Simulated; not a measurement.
# S4ClCu3, PBE with spin-orbit coupling: a self-consistent calculation at fixed positions

Program: an electronic-structure code (development build), plane waves with its own PAW datasets. The cell is a known structure type with other elements put in, then strained and with its atoms displaced. It was generated, and needn't be a real material.

## Input

Lengths are in Å, energies in eV and positions fractional. Keys for the starting density, mixing and convergence are left out.

```yaml
crystal:
  lattice:
    - [3.677317, 2.051764, 3.247329]
    - [-3.736726, 2.034086, 3.32122]
    - [-0.045014, -4.233586, 3.374809]
  atoms:
    - { symbol: S, position: [0.254034, 0.246934, 0.252317] }
    - { symbol: Cl, position: [0.604367, 0.62433, 0.557055] }
    - { symbol: Cu, position: [0.796713, 0.23188, 0.763306], spin: 1, spin_axis: [-0.00831, -0.78193, 0.62331] }
    - { symbol: Cu, position: [0.776801, 0.758344, 0.226438], spin: 1, spin_axis: [-0.00831, -0.78193, 0.62331] }
    - { symbol: Cu, position: [0.228083, 0.762661, 0.748276], spin: 1, spin_axis: [-0.00831, -0.78193, 0.62331] }
    - { symbol: S, position: [0.980196, 0.451213, 0.014245] }
    - { symbol: S, position: [0.992681, 0.921899, 0.47115] }
    - { symbol: S, position: [0.468254, 0.967089, 0.029339] }
kpoints:
  mp_grid: { grid: [4, 4, 4], shift: [0.5, 0.0, 0.0] }
magnetization:
  noncollinear: true
  spin_orbit: true
scf:
  occupations: { method: methfessel_paxton, width: 0.0322 }
hamiltonian:
  pseudopotentials: { kind: paw_fr }
  xc: pbe
basis:
  ecutwfc: 420
```

## Result

- Free energy: -24563.9240 eV per cell, -3070.4905 eV per atom (its zero depends on the PAW datasets)
- Energy extrapolated to zero smearing: -24563.9240 eV per cell
- Valence electrons: 88
- k-points at the start of the run: 64
- Spin: spinor wavefunctions, with every site's spin moment under 0.01 μB

Electrons near each atom are the smooth valence density's integral over a sphere (radii in Å: S 1.32, Cl 1.28, Cu 1.40). The spheres may overlap, only waves up to 11 Å⁻¹ are summed, and the values aren't ionic charges.

| Atom | Electrons |
|---|---|
| S 1 | 5.20 |
| Cl 2 | 6.44 |
| Cu 3 | 18.41 |
| Cu 4 | 19.27 |
| Cu 5 | 18.68 |
| S 6 | 5.43 |
| S 7 | 5.51 |
| S 8 | 5.35 |

Long-wave Fourier components of the smooth valence density, as its integral over the cell times exp(-iG·r), in electrons:

| h k l | d, Å | Re | Im |
|---|---|---|---|
| 0 0 1 | 5.377 | 3.05 | 12.8 |
| 0 1 0 | 5.370 | 4.55 | 18.5 |
| 1 0 0 | 5.300 | 10.3 | 15.2 |
| 0 1 1 | 3.987 | 11.7 | -4.18 |
| 1 0 1 | 3.913 | 12.4 | 3.48 |
| 1 1 0 | 3.841 | 9.92 | -3.95 |
| 1 -1 0 | 3.706 | -10.3 | 0.61 |
| 1 0 -1 | 3.650 | -10.9 | -1.80 |
| 0 1 -1 | 3.636 | -11.1 | -4.16 |
| 1 1 1 | 3.313 | -3.04 | 47.9 |
| 1 -1 -1 | 3.073 | -5.20 | 44.7 |
| 1 -1 1 | 3.031 | -14.4 | -41.6 |
| 1 1 -1 | 2.967 | -14.2 | -45.2 |
| 0 0 2 | 2.688 | -34.5 | -4.22 |

This state isn't known to be the ground state.
